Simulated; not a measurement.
# SbTe3Zr3, PBEsol: a self-consistent calculation at fixed positions

Program: an electronic-structure code (development build), plane waves with its own PAW datasets. The cell is a crystal's, with a point defect. It was generated, and needn't be a real material.

## Input

Lengths are in Å, energies in eV and positions fractional. Keys for the starting density, mixing and convergence are left out.

```yaml
crystal:
  lattice:
    - [-3.789487, 4.038766, 3.880577]
    - [3.785732, -4.000224, 3.838279]
    - [3.815423, 4.02616, -3.842035]
  atoms:
    - { symbol: Sb, position: [0.977599, 0.009071, 0.992346] }
    - { symbol: Te, position: [0.607287, 0.996782, 0.990036] }
    - { symbol: Te, position: [0.955074, 0.946781, 0.613219] }
    - { symbol: Te, position: [0.013359, 0.614113, 0.983907] }
    - { symbol: Zr, position: [0.006269, 0.508099, 0.534267] }
    - { symbol: Zr, position: [0.468184, 0.968658, 0.51776] }
    - { symbol: Zr, position: [0.490923, 0.512044, 0.014141] }
kpoints:
  mp_grid: { grid: [3, 4, 3], shift: [0.5, 0.0, 0.0] }
magnetization:
  spin_polarized: false
scf:
  occupations: { method: gaussian, width: 0.0208 }
  lower_state_search: "off"
hamiltonian:
  pseudopotentials: { kind: paw }
  xc: pbesol
basis:
  ecutwfc: 420
```

## Result

- Free energy: -39492.5575 eV per cell, -5641.7939 eV per atom (its zero depends on the PAW datasets)
- Energy extrapolated to zero smearing: -39492.5556 eV per cell
- Valence electrons: 99
- k-points at the start of the run: 19
- Spin: not polarised

Electrons near each atom are the smooth valence density's integral over a sphere (radii in Å: Sb 1.40, Te 1.40, Zr 1.40). The spheres may overlap, only waves up to 11 Å⁻¹ are summed, and the values aren't ionic charges.

| Atom | Electrons |
|---|---|
| Sb 1 | 13.47 |
| Te 2 | 14.23 |
| Te 3 | 14.29 |
| Te 4 | 14.14 |
| Zr 5 | 9.83 |
| Zr 6 | 9.76 |
| Zr 7 | 9.71 |

Long-wave Fourier components of the smooth valence density, as its integral over the cell times exp(-iG·r), in electrons:

| h k l | d, Å | Re | Im |
|---|---|---|---|
| 1 0 0 | 5.604 | 18.9 | 9.84 |
| 0 0 1 | 5.550 | 19.7 | 13.8 |
| 0 1 -1 | 5.549 | 0.92 | -5.12 |
| 1 -1 0 | 5.513 | -4.92 | 3.52 |
| 1 0 -1 | 5.419 | -1.12 | -3.62 |
| 0 1 0 | 5.413 | 18.5 | 15.7 |
| 1 -1 1 | 4.032 | 7.17 | 7.61 |
| 1 1 -1 | 3.859 | 13.6 | 10.8 |
| 1 -1 -1 | 3.800 | 5.31 | 0.95 |
| 1 0 1 | 3.252 | -4.11 | 14.3 |
| 2 -1 0 | 3.238 | 5.79 | -9.51 |
| 0 1 -2 | 3.232 | 4.92 | 15.0 |
| 1 -2 1 | 3.216 | -8.62 | 25.6 |
| 1 1 0 | 3.177 | -3.03 | 17.7 |

This state isn't known to be the ground state.
